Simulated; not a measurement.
# Na4Ag2As2, PBE: a self-consistent calculation at fixed positions

Program: an electronic-structure code (development build), plane waves with its own PAW datasets. The cell matches entry 7209310 of the Crystallography Open Database, at 1.005 times its volume per atom.

## Input

Lengths are in Å, energies in eV and positions fractional. Keys for the starting density, mixing and convergence are left out.

```yaml
crystal:
  lattice:
    - [4.401971, 3.685837, 0.0]
    - [4.401971, -3.685837, 0.0]
    - [0.0, 0.0, -5.598867]
  atoms:
    - { symbol: Na, position: [0.683, 0.963, 0.722] }
    - { symbol: Na, position: [0.317, 0.037, 0.222] }
    - { symbol: Na, position: [0.963, 0.683, 0.278] }
    - { symbol: Na, position: [0.037, 0.317, 0.778] }
    - { symbol: Ag, position: [0.5052, 0.5052, 0.0] }
    - { symbol: Ag, position: [0.4948, 0.4948, 0.5] }
    - { symbol: As, position: [0.2158, 0.7842, 0.75] }
    - { symbol: As, position: [0.7842, 0.2158, 0.25] }
kpoints:
  mp_grid: { grid: [3, 3, 3], shift: [0.0, 0.0, 0.0] }
magnetization:
  spin_polarized: false
scf:
  occupations: { method: fermi_dirac }
  lower_state_search: "off"
hamiltonian:
  pseudopotentials: { kind: paw }
  xc: pbe
basis:
  ecutwfc: 420
```

## Result

- Free energy: -30842.0086 eV per cell, -3855.2511 eV per atom (its zero depends on the PAW datasets)
- Energy extrapolated to zero smearing: -30842.0066 eV per cell
- Valence electrons: 104
- k-points at the start of the run: 8
- Spin: not polarised

Electrons near each atom are the smooth valence density's integral over a sphere (radii in Å: Na 1.40, Ag 1.40, As 1.40). The spheres may overlap, only waves up to 11 Å⁻¹ are summed, and the values aren't ionic charges.

| Atom | Electrons |
|---|---|
| Na 1 | 8.27 |
| Na 2 | 8.27 |
| Na 3 | 8.27 |
| Na 4 | 8.27 |
| Ag 5 | 18.17 |
| Ag 6 | 18.17 |
| As 7 | 14.10 |
| As 8 | 14.10 |

Long-wave Fourier components of the smooth valence density, as the integral over the cell of the density times exp(-iG·r), in electrons:

| h k l | d, Å | Re | Im |
|---|---|---|---|
| 0 1 0 | 5.652 | -18.8 | 0.00 |
| 1 0 0 | 5.652 | -18.8 | 0.00 |
| 1 1 0 | 4.402 | 37.3 | 0.00 |
| 0 1 1 | 3.978 | -13.3 | -1.95 |
| 0 1 -1 | 3.978 | 13.3 | -1.95 |
| 1 0 1 | 3.978 | 13.3 | -1.95 |
| 1 0 -1 | 3.978 | -13.3 | -1.95 |
| 1 -1 0 | 3.686 | 2.43 | 0.00 |
| 1 1 1 | 3.461 | 0.00 | -5.70 |
| 1 1 -1 | 3.461 | 0.00 | -5.70 |
| 1 -1 1 | 3.079 | -17.3 | 0.00 |
| 1 -1 -1 | 3.079 | 17.3 | 0.00 |
| 0 2 0 | 2.826 | 9.57 | 0.00 |
| 2 0 0 | 2.826 | 9.57 | 0.00 |

This state isn't known to be the ground state.
